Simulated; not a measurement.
# Bi2Lu2Ir2S, PBE with spin-orbit coupling: a self-consistent calculation at fixed positions

Program: an electronic-structure code (development build), plane waves with its own PAW datasets. The cell is a crystal's, with a point defect. It was generated, and needn't be a real material.

## Input

Lengths are in Å, energies in eV and positions fractional. Keys for the starting density, mixing and convergence are left out.

```yaml
crystal:
  lattice:
    - [-3.301545, 6.599684, 3.292387]
    - [3.295134, -0.003959, 3.293894]
    - [3.286562, 3.290045, 0.004612]
  atoms:
    - { symbol: Bi, position: [0.021868, 0.04284, 0.960122] }
    - { symbol: Bi, position: [0.502847, 0.497469, 0.024509] }
    - { symbol: Lu, position: [0.235355, 0.729747, 0.495429] }
    - { symbol: Lu, position: [0.75811, 0.26327, 0.473034] }
    - { symbol: Ir, position: [0.129839, 0.388132, 0.252062], spin: 1, spin_axis: [0.70673, 0.70748, 0.00099] }
    - { symbol: Ir, position: [0.634651, 0.910312, 0.237569], spin: 1, spin_axis: [0.70673, 0.70748, 0.00099] }
    - { symbol: S, position: [0.897675, 0.473418, 0.828799] }
kpoints:
  mp_grid: { grid: [3, 5, 5], shift: [0.0, 0.0, 0.0] }
magnetization:
  noncollinear: true
  spin_orbit: true
scf:
  occupations: { method: fermi_dirac, width: 0.0216 }
hamiltonian:
  pseudopotentials: { kind: paw_fr }
  xc: pbe
basis:
  ecutwfc: 420
```

## Result

- Free energy: -79211.7922 eV per cell, -11315.9703 eV per atom (its zero depends on the PAW datasets)
- Energy extrapolated to zero smearing: -79211.7896 eV per cell
- Valence electrons: 120
- k-points at the start of the run: 75
- Spin: spinor wavefunctions, with every site's spin moment under 0.01 μB

Electrons near each atom are the smooth valence density's integral over a sphere (radii in Å: Bi 1.40, Lu 1.40, Ir 1.40, S 1.32). The spheres may overlap, only waves up to 11 Å⁻¹ are summed, and the values aren't ionic charges.

| Atom | Electrons |
|---|---|
| Bi 1 | 13.38 |
| Bi 2 | 12.99 |
| Lu 3 | 23.13 |
| Lu 4 | 23.18 |
| Ir 5 | 16.21 |
| Ir 6 | 16.04 |
| S 7 | 5.87 |

Long-wave Fourier components of the smooth valence density, as its integral over the cell times exp(-iG·r), in electrons:

| h k l | d, Å | Re | Im |
|---|---|---|---|
| 1 0 0 | 7.613 | 7.72 | 1.97 |
| 0 1 0 | 3.972 | -7.24 | -4.92 |
| 0 1 1 | 3.969 | -0.31 | -2.48 |
| 1 0 1 | 3.968 | -1.11 | 7.05 |
| 1 -1 0 | 3.808 | -25.0 | 23.5 |
| 2 0 0 | 3.807 | -20.3 | -25.4 |
| 1 1 1 | 3.802 | -13.7 | 12.1 |
| 0 0 1 | 3.795 | -16.9 | -24.0 |
| 2 0 1 | 3.296 | 29.1 | 6.69 |
| 1 -1 -1 | 3.292 | 29.0 | -3.54 |
| 1 1 0 | 3.291 | 28.8 | 0.12 |
| 2 -1 0 | 3.028 | -1.78 | -2.70 |
| 2 1 1 | 3.023 | -4.67 | -2.60 |
| 1 0 -1 | 3.016 | -3.82 | -3.87 |

This state isn't known to be the ground state.
